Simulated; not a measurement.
# Ru6Bi2Br2, r2SCAN: a self-consistent calculation at fixed positions

Program: an electronic-structure code (development build), plane waves with its own PAW datasets. The cell is a known structure type with other elements put in, at an estimated volume. It was generated, and needn't be a real material.

## Input

Lengths are in Å, energies in eV and positions fractional. Keys for the starting density, mixing and convergence are left out.

```yaml
crystal:
  lattice:
    - [6.33182496, 0.0, 0.0]
    - [-3.16591298, 5.4835221, 0.0]
    - [0.0, -3.65567838, 6.03063396]
  atoms:
    - { symbol: Ru, position: [0.5375, 0.479, 0.7815] }
    - { symbol: Ru, position: [0.3025, 0.84, 0.7815] }
    - { symbol: Ru, position: [0.9415, 0.244, 0.7815] }
    - { symbol: Ru, position: [0.4625, 0.521, 0.2185] }
    - { symbol: Ru, position: [0.6975, 0.16, 0.2185] }
    - { symbol: Ru, position: [0.0585, 0.756, 0.2185] }
    - { symbol: Bi, position: [0.3404, 0.6808, 0.0212] }
    - { symbol: Bi, position: [0.6596, 0.3192, 0.9788] }
    - { symbol: Br, position: [0.1312, 0.2624, 0.3936] }
    - { symbol: Br, position: [0.8688, 0.7376, 0.6064] }
kpoints:
  mp_grid: { grid: [4, 4, 3], shift: [0.0, 0.5, 0.0] }
magnetization:
  spin_polarized: false
scf:
  occupations: { method: fermi_dirac }
  lower_state_search: "off"
hamiltonian:
  pseudopotentials: { kind: paw }
  xc: r2scan
basis:
  ecutwfc: 500
```

## Result

- Free energy: -65732.1503 eV per cell, -6573.2150 eV per atom (its zero depends on the PAW datasets)
- Energy extrapolated to zero smearing: -65731.8408 eV per cell
- Valence electrons: 140
- k-points at the start of the run: 24
- Spin: not polarised

Electrons near each atom are the smooth valence density's integral over a sphere (radii in Å: Ru 1.40, Bi 1.40, Br 1.40). The spheres may overlap, only waves up to 11 Å⁻¹ are summed, and the values aren't ionic charges.

| Atom | Electrons |
|---|---|
| Ru 1 | 15.29 |
| Ru 2 | 15.29 |
| Ru 3 | 15.29 |
| Ru 4 | 15.29 |
| Ru 5 | 15.29 |
| Ru 6 | 15.29 |
| Bi 7 | 14.02 |
| Bi 8 | 14.02 |
| Br 9 | 6.13 |
| Br 10 | 6.13 |

Long-wave Fourier components of the smooth valence density, as its integral over the cell times exp(-iG·r), in electrons:

| h k l | d, Å | Re | Im |
|---|---|---|---|
| 0 0 1 | 6.031 | 32.8 | 0.00 |
| 1 0 0 | 5.248 | -15.5 | 0.00 |
| 0 1 -1 | 5.248 | -15.5 | 0.00 |
| 1 -1 0 | 5.248 | -15.5 | 0.00 |
| 1 0 -1 | 4.689 | -20.9 | 0.00 |
| 1 -1 1 | 4.689 | -20.9 | 0.00 |
| 0 1 0 | 4.689 | -20.9 | 0.00 |
| 0 1 -2 | 3.489 | -12.7 | 0.00 |
| 1 0 1 | 3.489 | -12.7 | 0.00 |
| 1 -1 -1 | 3.489 | -12.7 | 0.00 |
| 2 -1 0 | 3.166 | -4.95 | 0.00 |
| 1 1 -1 | 3.166 | -4.95 | 0.00 |
| 1 -2 1 | 3.166 | -4.95 | 0.00 |
| 1 0 -2 | 3.020 | -3.98 | 0.00 |

This state isn't known to be the ground state.
